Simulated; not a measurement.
# YIr2Si2, PBEsol with spin-orbit coupling: a self-consistent calculation at fixed positions

Program: an electronic-structure code (development build), plane waves with its own PAW datasets. The cell matches entry 1538248 of the Crystallography Open Database, at 1.046 times its volume per atom.

## Input

Lengths are in Å, energies in eV and positions fractional. Keys for the starting density, mixing and convergence are left out.

```yaml
crystal:
  lattice:
    - [0.0, 4.111723, 0.0]
    - [4.111723, 0.0, 0.0]
    - [2.055862, 2.055862, -5.027978]
  atoms:
    - { symbol: "Y", position: [0.0, 0.0, 0.0] }
    - { symbol: Ir, position: [0.75, 0.25, 0.5], spin: 1, spin_axis: [0.35397, 0.35397, -0.86569] }
    - { symbol: Ir, position: [0.25, 0.75, 0.5], spin: 1, spin_axis: [0.35397, 0.35397, -0.86569] }
    - { symbol: Si, position: [0.375, 0.375, 0.25] }
    - { symbol: Si, position: [0.625, 0.625, 0.75] }
kpoints:
  mp_grid: { grid: [5, 5, 4], shift: [0.5, 0.5, 0.5] }
magnetization:
  noncollinear: true
  spin_orbit: true
scf:
  occupations: { method: fermi_dirac, width: 0.0187 }
hamiltonian:
  pseudopotentials: { kind: paw_fr }
  xc: pbesol
basis:
  ecutwfc: 420
```

## Result

- Free energy: -28704.7553 eV per cell, -5740.9511 eV per atom (its zero depends on the PAW datasets)
- Energy extrapolated to zero smearing: -28704.7532 eV per cell
- Valence electrons: 53
- k-points at the start of the run: 30
- Spin: spinor wavefunctions, with every site's spin moment under 0.01 μB

Electrons near each atom are the smooth valence density's integral over a sphere (radii in Å: Y 1.40, Ir 1.40, Si 1.40). The spheres may overlap, only waves up to 11 Å⁻¹ are summed, and the values aren't ionic charges.

| Atom | Electrons |
|---|---|
| Y 1 | 8.83 |
| Ir 2 | 16.23 |
| Ir 3 | 16.23 |
| Si 4 | 3.96 |
| Si 5 | 3.96 |

Long-wave Fourier components of the smooth valence density, as its integral over the cell times exp(-iG·r), in electrons:

| h k l | d, Å | Re | Im |
|---|---|---|---|
| 0 0 1 | 5.028 | -19.7 | 0.00 |
| 0 1 1 | 3.806 | 4.07 | 0.00 |
| 1 0 1 | 3.806 | 4.07 | 0.00 |
| 0 1 0 | 3.806 | 4.07 | 0.00 |
| 1 0 0 | 3.806 | 4.07 | 0.00 |
| 1 -1 0 | 2.907 | -12.4 | 0.00 |
| 1 1 1 | 2.907 | -12.4 | 0.00 |
| 0 1 2 | 2.598 | 5.25 | 0.00 |
| 1 0 2 | 2.598 | 5.25 | 0.00 |
| 0 1 -1 | 2.598 | 5.25 | 0.00 |
| 1 0 -1 | 2.598 | 5.25 | 0.00 |
| 1 1 2 | 2.517 | 20.3 | 0.00 |
| 1 -1 1 | 2.517 | 20.3 | 0.00 |
| 1 -1 -1 | 2.517 | 20.3 | 0.00 |

This state isn't known to be the ground state.
